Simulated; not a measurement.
# N4S4Sr2C4, PBE: a self-consistent calculation at fixed positions

Program: an electronic-structure code (development build), plane waves with its own PAW datasets. The cell matches entry 1532305 of the Crystallography Open Database, at 1.010 times its volume per atom.

## Input

Lengths are in Å, energies in eV and positions fractional. Keys for the starting density, mixing and convergence are left out.

```yaml
crystal:
  lattice:
    - [4.943612, 3.325337, 0.0]
    - [4.943612, -3.325337, 0.0]
    - [0.185123, 0.0, -8.220712]
  atoms:
    - { symbol: "N", position: [0.7204, 0.1626, 0.4471] }
    - { symbol: "N", position: [0.8374, 0.2796, 0.0529] }
    - { symbol: "N", position: [0.2796, 0.8374, 0.5529] }
    - { symbol: "N", position: [0.1626, 0.7204, 0.9471] }
    - { symbol: S, position: [0.2433, 0.3501, 0.3261] }
    - { symbol: S, position: [0.6499, 0.7567, 0.1739] }
    - { symbol: S, position: [0.7567, 0.6499, 0.6739] }
    - { symbol: S, position: [0.3501, 0.2433, 0.8261] }
    - { symbol: Sr, position: [0.098, 0.902, 0.25] }
    - { symbol: Sr, position: [0.902, 0.098, 0.75] }
    - { symbol: C, position: [0.5198, 0.2412, 0.3972] }
    - { symbol: C, position: [0.7588, 0.4802, 0.1028] }
    - { symbol: C, position: [0.4802, 0.7588, 0.6028] }
    - { symbol: C, position: [0.2412, 0.5198, 0.8972] }
kpoints:
  mp_grid: { grid: [3, 3, 3], shift: [0.0, 0.0, 0.0] }
magnetization:
  spin_polarized: false
scf:
  occupations: { method: fermi_dirac }
  lower_state_search: "off"
hamiltonian:
  pseudopotentials: { kind: paw }
  xc: pbe
basis:
  ecutwfc: 420
```

## Result

- Free energy: -13242.7142 eV per cell, -945.9082 eV per atom (its zero depends on the PAW datasets)
- Energy extrapolated to zero smearing: -13242.7142 eV per cell
- Valence electrons: 80
- k-points at the start of the run: 10
- Spin: not polarised

Electrons near each atom are the smooth valence density's integral over a sphere (radii in Å: N 1.02, S 1.32, Sr 1.40, C 1.06). The spheres may overlap, only waves up to 11 Å⁻¹ are summed, and the values aren't ionic charges.

| Atom | Electrons |
|---|---|
| N 1 | 5.31 |
| N 2 | 5.31 |
| N 3 | 5.31 |
| N 4 | 5.31 |
| S 5 | 5.66 |
| S 6 | 5.66 |
| S 7 | 5.66 |
| S 8 | 5.66 |
| Sr 9 | 7.97 |
| Sr 10 | 7.97 |
| C 11 | 4.79 |
| C 12 | 4.79 |
| C 13 | 4.79 |
| C 14 | 4.79 |

Long-wave Fourier components of the smooth valence density, as its integral over the cell times exp(-iG·r), in electrons:

| h k l | d, Å | Re | Im |
|---|---|---|---|
| 0 1 0 | 5.518 | 3.91 | 0.00 |
| 1 0 0 | 5.518 | 3.91 | 0.00 |
| 1 1 0 | 4.942 | 13.2 | 0.00 |
| 0 1 1 | 4.608 | -8.28 | 0.00 |
| 1 0 1 | 4.608 | 8.28 | 0.00 |
| 0 1 -1 | 4.555 | -8.22 | 0.00 |
| 1 0 -1 | 4.555 | 8.22 | 0.00 |
| 0 0 2 | 4.110 | -5.02 | 0.00 |
| 1 -1 0 | 3.325 | -2.21 | 0.00 |
| 0 1 2 | 3.316 | 6.78 | 0.00 |
| 1 0 2 | 3.316 | 6.78 | 0.00 |
| 0 1 -2 | 3.277 | -17.9 | 0.00 |
| 1 0 -2 | 3.277 | -17.9 | 0.00 |
| 1 1 2 | 3.196 | -15.9 | 0.00 |

This state isn't known to be the ground state.
